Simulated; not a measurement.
# Ir4, PBE: a self-consistent calculation at fixed positions

Program: an electronic-structure code (development build), plane waves with its own PAW datasets. The cell is a known structure type with other elements put in, at an estimated volume. It was generated, and needn't be a real material.

## Input

Lengths are in Å, energies in eV and positions fractional. Keys for the starting density, mixing and convergence are left out.

```yaml
crystal:
  lattice:
    - [4.204085, 0.0, 0.0]
    - [0.0, 5.638294, 0.0]
    - [0.0, 0.0, 9.347292]
  atoms:
    - { symbol: Ir, position: [0.6348, 0.0205, 0.25] }
    - { symbol: Ir, position: [0.3652, 0.9795, 0.75] }
    - { symbol: Ir, position: [0.1348, 0.4795, 0.75] }
    - { symbol: Ir, position: [0.8652, 0.5205, 0.25] }
kpoints:
  mp_grid: { grid: [4, 3, 2], shift: [0.0, 0.5, 0.5] }
magnetization:
  spin_polarized: false
scf:
  occupations: { method: fermi_dirac }
  lower_state_search: "off"
hamiltonian:
  pseudopotentials: { kind: paw }
  xc: pbe
basis:
  ecutwfc: 420
```

## Result

- Free energy: -47720.1881 eV per cell, -11930.0470 eV per atom (its zero depends on the PAW datasets)
- Energy extrapolated to zero smearing: -47719.8082 eV per cell
- Valence electrons: 68
- k-points at the start of the run: 6
- Spin: not polarised

Electrons near each atom are the smooth valence density's integral over a sphere (radii in Å: Ir 1.40). The spheres may overlap, only waves up to 11 Å⁻¹ are summed, and the values aren't ionic charges.

| Atom | Electrons |
|---|---|
| Ir 1 | 15.25 |
| Ir 2 | 15.25 |
| Ir 3 | 15.25 |
| Ir 4 | 15.25 |

Long-wave Fourier components of the smooth valence density, as its integral over the cell times exp(-iG·r), in electrons:

| h k l | d, Å | Re | Im |
|---|---|---|---|
| 0 0 2 | 4.674 | -53.2 | 0.00 |
| 1 0 1 | 3.834 | 36.0 | 0.00 |
| 1 0 -1 | 3.834 | -36.0 | 0.00 |
| 1 1 0 | 3.370 | -28.4 | 0.00 |
| 1 -1 0 | 3.370 | -28.4 | 0.00 |
| 1 1 1 | 3.171 | 3.50 | 0.00 |
| 1 1 -1 | 3.171 | -3.50 | 0.00 |
| 1 -1 1 | 3.171 | -3.50 | 0.00 |
| 1 -1 -1 | 3.171 | 3.50 | 0.00 |
| 0 2 0 | 2.819 | 35.9 | 0.00 |
| 1 1 2 | 2.734 | 23.4 | 0.00 |
| 1 1 -2 | 2.734 | 23.4 | 0.00 |
| 1 -1 2 | 2.734 | 23.4 | 0.00 |
| 1 -1 -2 | 2.734 | 23.4 | 0.00 |

This state isn't known to be the ground state.
